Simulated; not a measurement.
# Rh2O6Y2, r2SCAN: a self-consistent calculation at fixed positions

Program: an electronic-structure code (development build), plane waves with its own PAW datasets. The cell is a known structure type with other elements put in, at an estimated volume. It was generated, and needn't be a real material.

## Input

Lengths are in Å, energies in eV and positions fractional. Keys for the starting density, mixing and convergence are left out.

```yaml
crystal:
  lattice:
    - [4.07129553, 0.0, 0.0]
    - [0.0, 4.07129553, 0.0]
    - [0.0, 0.0, 8.14259105]
  atoms:
    - { symbol: Rh, position: [0.0, 0.0, 0.0], spin: 4.0 }
    - { symbol: Rh, position: [0.0, 0.0, 0.5], spin: -4.0 }
    - { symbol: O, position: [0.5, 0.0, 0.0] }
    - { symbol: O, position: [0.5, 0.0, 0.5] }
    - { symbol: O, position: [0.0, 0.5, 0.0] }
    - { symbol: O, position: [0.0, 0.5, 0.5] }
    - { symbol: O, position: [0.0, 0.0, 0.25] }
    - { symbol: O, position: [0.0, 0.0, 0.75] }
    - { symbol: "Y", position: [0.5, 0.5, 0.25] }
    - { symbol: "Y", position: [0.5, 0.5, 0.75] }
kpoints:
  mp_grid: { grid: [5, 5, 3], shift: [0.5, 0.5, 0.0] }
magnetization:
  spin_polarized: true
scf:
  occupations: { method: fermi_dirac, width: 0.0551 }
  lower_state_search: "off"
hamiltonian:
  pseudopotentials: { kind: paw }
  xc: r2scan
basis:
  ecutwfc: 500
```

## Result

- Free energy: -23963.7407 eV per cell, -2396.3741 eV per atom (its zero depends on the PAW datasets)
- Energy extrapolated to zero smearing: -23963.7295 eV per cell
- Valence electrons: 92
- k-points at the start of the run: 12
- Spin: collinear, with every site's spin moment under 0.01 μB

Electrons near each atom are the smooth valence density's integral over a sphere (radii in Å: Rh 1.40, O 0.95, Y 1.40). The spheres may overlap, only waves up to 11 Å⁻¹ are summed, and the values aren't ionic charges.

| Atom | Electrons |
|---|---|
| Rh 1 | 16.62 |
| Rh 2 | 16.62 |
| O 3 | 5.66 |
| O 4 | 5.66 |
| O 5 | 5.66 |
| O 6 | 5.66 |
| O 7 | 5.66 |
| O 8 | 5.66 |
| Y 9 | 8.41 |
| Y 10 | 8.41 |

Long-wave Fourier components of the smooth valence density, as the integral over the cell of the density times exp(-iG·r), in electrons:

| h k l | d, Å | Re | Im |
|---|---|---|---|
| 0 1 0 | 4.071 | 22.6 | 0.00 |
| 1 0 0 | 4.071 | 22.6 | 0.00 |
| 0 0 2 | 4.071 | 22.6 | 0.00 |
| 1 1 0 | 2.879 | 21.4 | 0.00 |
| 1 -1 0 | 2.879 | 21.4 | 0.00 |
| 0 1 2 | 2.879 | 21.3 | 0.00 |
| 0 1 -2 | 2.879 | 21.3 | 0.00 |
| 1 0 2 | 2.879 | 21.3 | 0.00 |
| 1 0 -2 | 2.879 | 21.3 | 0.00 |
| 1 1 2 | 2.351 | -12.8 | 0.00 |
| 1 1 -2 | 2.351 | -12.8 | 0.00 |
| 1 -1 2 | 2.351 | -12.8 | 0.00 |
| 1 -1 -2 | 2.351 | -12.8 | 0.00 |
| 0 2 0 | 2.036 | 37.9 | 0.00 |

This state isn't known to be the ground state.
